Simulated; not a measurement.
# Si2ErPd2, r2SCAN: a self-consistent calculation at fixed positions

Program: an electronic-structure code (development build), plane waves with its own PAW datasets. The cell matches entry 1541048 of the Crystallography Open Database, at 1.046 times its volume per atom.

## Input

Lengths are in Å, energies in eV and positions fractional. Keys for the starting density, mixing and convergence are left out.

```yaml
crystal:
  lattice:
    - [-2.06653449, 2.06653449, 5.00139917]
    - [2.06653449, -2.06653449, 5.00139917]
    - [2.06653449, 2.06653449, -5.00139917]
  atoms:
    - { symbol: Si, position: [0.384, 0.384, 0.0], spin: 0.0 }
    - { symbol: Si, position: [0.616, 0.616, 0.0], spin: 0.0 }
    - { symbol: Er, position: [0.0, 0.0, 0.0], spin: 3.0 }
    - { symbol: Pd, position: [0.75, 0.25, 0.5], spin: 1.0 }
    - { symbol: Pd, position: [0.25, 0.75, 0.5], spin: 1.0 }
kpoints:
  mp_grid: { grid: [5, 5, 6], shift: [0.0, 0.0, 0.0] }
magnetization:
  spin_polarized: true
scf:
  occupations: { method: cold, width: 0.0589 }
hamiltonian:
  pseudopotentials: { kind: paw }
  xc: r2scan
basis:
  ecutwfc: 500
```

## Result

- Free energy: -27353.9700 eV per cell, -5470.7940 eV per atom (its zero depends on the PAW datasets)
- Energy extrapolated to zero smearing: -27353.9703 eV per cell
- Valence electrons: 66
- k-points at the start of the run: 76 (the crystal's symmetry wasn't imposed)
- Spin: collinear
- Total spin moment of the cell: about 2.9 μB

Electrons near each atom are the smooth valence density's integral over a sphere (radii in Å: Si 1.40, Er 1.40, Pd 1.40). The spheres may overlap, only waves up to 11 Å⁻¹ are summed, and the values aren't ionic charges. The spin moments are the program's own, from other spheres that don't overlap.

| Atom | Electrons | Spin moment, μB |
|---|---|---|
| Si 1 | 3.71 | -0.01 |
| Si 2 | 3.71 | -0.01 |
| Er 3 | 19.74 | 2.92 |
| Pd 4 | 17.58 | 0.00 |
| Pd 5 | 17.58 | 0.00 |

Long-wave Fourier components of the smooth valence density, as its integral over the cell times exp(-iG·r), in electrons:

| h k l | d, Å | Re | Im |
|---|---|---|---|
| 1 1 -1 | 5.001 | -11.6 | 0.00 |
| 0 1 0 | 3.820 | 13.7 | 0.00 |
| 0 1 -1 | 3.820 | 13.7 | 0.00 |
| 1 0 0 | 3.820 | 13.7 | 0.00 |
| 1 0 -1 | 3.820 | 13.7 | 0.00 |
| 0 0 1 | 2.922 | -6.81 | 0.00 |
| 1 -1 0 | 2.922 | -6.81 | 0.00 |
| 1 2 -2 | 2.595 | 13.6 | 0.00 |
| 1 2 -1 | 2.595 | 13.6 | 0.00 |
| 2 1 -2 | 2.595 | 13.6 | 0.00 |
| 2 1 -1 | 2.595 | 13.6 | 0.00 |
| 0 2 -1 | 2.523 | 32.7 | 0.00 |
| 1 1 0 | 2.523 | 32.7 | 0.00 |
| 1 1 -2 | 2.523 | 32.6 | 0.00 |

This state isn't known to be the ground state. An open f shell has many self-consistent states, and a run often ends in a higher one.
